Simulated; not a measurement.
# P4W2, r2SCAN: a self-consistent calculation at fixed positions

Program: an electronic-structure code (development build), plane waves with its own PAW datasets. The cell is strained, with displaced atoms. It was generated, and needn't be a real material.

## Input

Lengths are in Å, energies in eV and positions fractional. Keys for the starting density, mixing and convergence are left out.

```yaml
crystal:
  lattice:
    - [3.16417, -0.009852, -0.01472]
    - [1.599454, -5.565925, -0.012935]
    - [0.023131, -0.004969, -4.982462]
  atoms:
    - { symbol: P, position: [0.424872, 0.146274, 0.869088] }
    - { symbol: P, position: [0.598285, 0.844674, 0.390486] }
    - { symbol: P, position: [0.308902, 0.400043, 0.197008] }
    - { symbol: P, position: [0.708467, 0.613425, 0.688416] }
    - { symbol: W, position: [0.056899, 0.828224, 0.985157] }
    - { symbol: W, position: [0.917338, 0.159319, 0.503662] }
kpoints:
  mp_grid: { grid: [6, 3, 4], shift: [0.5, 0.5, 0.0] }
magnetization:
  spin_polarized: false
scf:
  occupations: { method: fermi_dirac }
  lower_state_search: "off"
hamiltonian:
  pseudopotentials: { kind: paw }
  xc: r2scan
basis:
  ecutwfc: 500
```

## Result

- Free energy: -23832.7706 eV per cell, -3972.1284 eV per atom (its zero depends on the PAW datasets)
- Energy extrapolated to zero smearing: -23832.7526 eV per cell
- Valence electrons: 48
- k-points at the start of the run: 36
- Spin: not polarised

Electrons near each atom are the smooth valence density's integral over a sphere (radii in Å: P 1.39, W 1.40). The spheres may overlap, only waves up to 11 Å⁻¹ are summed, and the values aren't ionic charges.

| Atom | Electrons |
|---|---|
| P 1 | 5.34 |
| P 2 | 5.43 |
| P 3 | 4.81 |
| P 4 | 5.16 |
| W 5 | 12.76 |
| W 6 | 12.79 |

Long-wave Fourier components of the smooth valence density, as its integral over the cell times exp(-iG·r), in electrons:

| h k l | d, Å | Re | Im |
|---|---|---|---|
| 0 1 0 | 5.561 | 10.1 | 0.82 |
| 0 0 1 | 4.982 | -0.53 | 1.56 |
| 0 1 1 | 3.714 | -1.40 | 12.3 |
| 0 1 -1 | 3.707 | 0.12 | 10.5 |
| 1 1 0 | 3.048 | 7.70 | 1.78 |
| 1 0 0 | 3.038 | 9.36 | 1.46 |
| 0 2 0 | 2.780 | -6.79 | -0.64 |
| 1 1 1 | 2.611 | 0.51 | 8.79 |
| 1 0 1 | 2.604 | -0.73 | -6.38 |
| 1 1 -1 | 2.589 | -1.71 | 8.12 |
| 1 0 -1 | 2.584 | 1.56 | -7.50 |
| 0 0 2 | 2.491 | 9.88 | 1.48 |
| 0 2 1 | 2.430 | 2.21 | 8.36 |
| 0 2 -1 | 2.426 | -3.35 | 9.27 |

This state isn't known to be the ground state.
